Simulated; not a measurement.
# Se6Mn2Ca2, RPBE with spin-orbit coupling: a self-consistent calculation at fixed positions

Program: an electronic-structure code (development build), plane waves with its own PAW datasets. The cell is a known structure type with other elements put in, at an estimated volume. It was generated, and needn't be a real material.

## Input

Lengths are in Å, energies in eV and positions fractional. Keys for the starting density, mixing and convergence are left out.

```yaml
crystal:
  lattice:
    - [3.997062, 0.0, 0.0]
    - [1.998531, -6.459256, 0.0]
    - [0.0, 0.0, -9.301735]
  atoms:
    - { symbol: Se, position: [0.08702, 0.82596, 0.75] }
    - { symbol: Se, position: [0.91298, 0.17404, 0.25] }
    - { symbol: Mn, position: [0.0, 0.0, 0.0] }
    - { symbol: Mn, position: [0.0, 0.0, 0.5] }
    - { symbol: Ca, position: [0.74949, 0.50102, 0.75] }
    - { symbol: Ca, position: [0.25051, 0.49898, 0.25] }
    - { symbol: Se, position: [0.35334, 0.29332, 0.93962] }
    - { symbol: Se, position: [0.64666, 0.70668, 0.43962] }
    - { symbol: Se, position: [0.64666, 0.70668, 0.06038] }
    - { symbol: Se, position: [0.35334, 0.29332, 0.56038] }
kpoints:
  mp_grid: { grid: [5, 3, 2], shift: [0.0, 0.0, 0.0] }
magnetization:
  noncollinear: true
  spin_orbit: true
scf:
  occupations: { method: fermi_dirac }
hamiltonian:
  pseudopotentials: { kind: paw_fr }
  xc: rpbe
basis:
  ecutwfc: 420
```

## Result

- Free energy: -44306.1098 eV per cell, -4430.6110 eV per atom (its zero depends on the PAW datasets)
- Energy extrapolated to zero smearing: -44305.8156 eV per cell
- Valence electrons: 146
- k-points at the start of the run: 16
- Spin: spinor wavefunctions, with every site's spin moment under 0.01 μB

Electrons near each atom are the smooth valence density's integral over a sphere (radii in Å: Se 1.40, Mn 1.40, Ca 1.40). The spheres may overlap, only waves up to 11 Å⁻¹ are summed, and the values aren't ionic charges.

| Atom | Electrons |
|---|---|
| Se 1 | 14.97 |
| Se 2 | 14.97 |
| Mn 3 | 13.95 |
| Mn 4 | 13.95 |
| Ca 5 | 8.44 |
| Ca 6 | 8.44 |
| Se 7 | 14.88 |
| Se 8 | 14.88 |
| Se 9 | 14.88 |
| Se 10 | 14.88 |

Long-wave Fourier components of the smooth valence density, as its integral over the cell times exp(-iG·r), in electrons:

| h k l | d, Å | Re | Im |
|---|---|---|---|
| 0 1 0 | 6.459 | 8.12 | 0.00 |
| 0 1 1 | 5.306 | -5.01 | 0.00 |
| 0 1 -1 | 5.306 | 5.01 | 0.00 |
| 0 0 2 | 4.651 | 22.3 | 0.00 |
| 1 0 0 | 3.818 | 14.4 | 0.00 |
| 1 1 0 | 3.818 | 14.4 | 0.00 |
| 0 1 2 | 3.774 | 15.3 | 0.00 |
| 0 1 -2 | 3.774 | 15.3 | 0.00 |
| 1 0 1 | 3.532 | 14.0 | 0.00 |
| 1 0 -1 | 3.532 | -14.0 | 0.00 |
| 1 1 1 | 3.532 | -14.0 | 0.00 |
| 1 1 -1 | 3.532 | 14.0 | 0.00 |
| 0 2 0 | 3.230 | -18.7 | 0.00 |
| 0 2 1 | 3.051 | -26.2 | 0.00 |

A later search on this cell and these settings reached a state 361 meV per atom lower, so the state above isn't the ground state.
